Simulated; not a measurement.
# Bi2Mg2Ba, PBE: a self-consistent calculation at fixed positions

Program: an electronic-structure code (development build), plane waves with its own PAW datasets. The cell matches entry 7221204 of the Crystallography Open Database, at 1.025 times its volume per atom.

## Input

Lengths are in Å, energies in eV and positions fractional. Keys for the starting density, mixing and convergence are left out.

```yaml
crystal:
  lattice:
    - [2.450196, 4.243861, 0.0]
    - [-2.450196, 4.243861, 0.0]
    - [0.0, 0.0, 8.288319]
  atoms:
    - { symbol: Bi, position: [0.3333, 0.3334, 0.2641] }
    - { symbol: Bi, position: [0.6667, 0.6666, 0.7359] }
    - { symbol: Mg, position: [0.3333, 0.3334, 0.6274] }
    - { symbol: Mg, position: [0.6667, 0.6666, 0.3726] }
    - { symbol: Ba, position: [0.0, 0.0, 0.0] }
kpoints:
  mp_grid: { grid: [4, 4, 2], shift: [0.0, 0.0, 0.0] }
magnetization:
  spin_polarized: false
scf:
  occupations: { method: fermi_dirac }
  lower_state_search: "off"
hamiltonian:
  pseudopotentials: { kind: paw }
  xc: pbe
basis:
  ecutwfc: 420
```

## Result

- Free energy: -34593.3419 eV per cell, -6918.6684 eV per atom (its zero depends on the PAW datasets)
- Energy extrapolated to zero smearing: -34593.3383 eV per cell
- Valence electrons: 60
- k-points at the start of the run: 14
- Spin: not polarised

Electrons near each atom are the smooth valence density's integral over a sphere (radii in Å: Bi 1.40, Mg 1.40, Ba 1.40). The spheres may overlap, only waves up to 11 Å⁻¹ are summed, and the values aren't ionic charges.

| Atom | Electrons |
|---|---|
| Bi 1 | 13.02 |
| Bi 2 | 13.02 |
| Mg 3 | 8.81 |
| Mg 4 | 8.81 |
| Ba 5 | 7.35 |

Long-wave Fourier components of the smooth valence density, as its integral over the cell times exp(-iG·r), in electrons:

| h k l | d, Å | Re | Im |
|---|---|---|---|
| 0 0 1 | 8.288 | -7.06 | 0.00 |
| 0 1 0 | 4.244 | -13.3 | 0.00 |
| 1 0 0 | 4.244 | -13.3 | 0.00 |
| 1 1 0 | 4.244 | -13.3 | 0.00 |
| 0 0 2 | 4.144 | -15.9 | 0.00 |
| 0 1 1 | 3.777 | 3.66 | 0.00 |
| 0 1 -1 | 3.777 | 18.5 | 0.00 |
| 1 0 1 | 3.777 | 3.65 | 0.00 |
| 1 0 -1 | 3.777 | 18.5 | 0.00 |
| 1 1 1 | 3.777 | 18.5 | 0.00 |
| 1 1 -1 | 3.777 | 3.65 | 0.00 |
| 0 1 2 | 2.965 | 1.47 | 0.00 |
| 0 1 -2 | 2.965 | 21.0 | 0.00 |
| 1 0 2 | 2.965 | 1.46 | 0.00 |

This state isn't known to be the ground state.
